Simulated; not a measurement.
# F4SePrBi2, PBE: a self-consistent calculation at fixed positions

Program: an electronic-structure code (development build), plane waves with its own PAW datasets. The cell is a known structure type with other elements put in, then strained and with its atoms displaced. It was generated, and needn't be a real material.

## Input

Lengths are in Å, energies in eV and positions fractional. Keys for the starting density, mixing and convergence are left out.

```yaml
crystal:
  lattice:
    - [3.790081, 0.031909, 0.00356]
    - [0.031909, 3.868546, -0.009814]
    - [0.008629, -0.023784, 9.875878]
  atoms:
    - { symbol: F, position: [0.503277, 0.005126, 0.855026] }
    - { symbol: F, position: [0.991898, 0.494845, 0.844705] }
    - { symbol: F, position: [0.518856, 0.024646, 0.14738] }
    - { symbol: F, position: [0.009333, 0.494814, 0.142539] }
    - { symbol: Se, position: [0.007869, 0.987332, 0.496076] }
    - { symbol: Pr, position: [0.990212, 0.022062, 0.008006] }
    - { symbol: Bi, position: [0.506523, 0.498223, 0.728201] }
    - { symbol: Bi, position: [0.527568, 0.494072, 0.261651] }
kpoints:
  mp_grid: { grid: [5, 5, 2], shift: [0.5, 0.5, 0.0] }
magnetization:
  spin_polarized: false
scf:
  occupations: { method: fermi_dirac }
  lower_state_search: "off"
hamiltonian:
  pseudopotentials: { kind: paw }
  xc: pbe
basis:
  ecutwfc: 420
```

## Result

- Free energy: -40429.2877 eV per cell, -5053.6610 eV per atom (its zero depends on the PAW datasets)
- Energy extrapolated to zero smearing: -40428.9943 eV per cell
- Valence electrons: 87
- k-points at the start of the run: 26
- Spin: not polarised

Electrons near each atom are the smooth valence density's integral over a sphere (radii in Å: F 0.96, Se 1.40, Pr 1.40, Bi 1.40). The spheres may overlap, only waves up to 11 Å⁻¹ are summed, and the values aren't ionic charges.

| Atom | Electrons |
|---|---|
| F 1 | 6.77 |
| F 2 | 6.78 |
| F 3 | 6.82 |
| F 4 | 6.82 |
| Se 5 | 14.73 |
| Pr 6 | 10.61 |
| Bi 7 | 12.71 |
| Bi 8 | 12.80 |

Long-wave Fourier components of the smooth valence density, as its integral over the cell times exp(-iG·r), in electrons:

| h k l | d, Å | Re | Im |
|---|---|---|---|
| 0 0 1 | 9.876 | 9.77 | -0.80 |
| 0 0 2 | 4.938 | -6.22 | -1.87 |
| 0 1 0 | 3.868 | 0.26 | -2.02 |
| 1 0 0 | 3.790 | 0.56 | 2.69 |
| 0 1 -1 | 3.608 | -2.24 | -1.95 |
| 0 1 1 | 3.596 | -3.89 | -3.58 |
| 1 0 1 | 3.540 | -2.22 | 0.87 |
| 1 0 -1 | 3.536 | -4.53 | 1.70 |
| 0 0 3 | 3.292 | -20.7 | -2.36 |
| 0 1 -2 | 3.052 | 33.3 | -0.50 |
| 0 1 2 | 3.038 | 31.7 | 2.12 |
| 1 0 2 | 3.009 | 31.3 | -1.41 |
| 1 0 -2 | 3.004 | 31.4 | -2.69 |
| 1 1 0 | 2.730 | 8.77 | 0.11 |

This state isn't known to be the ground state.
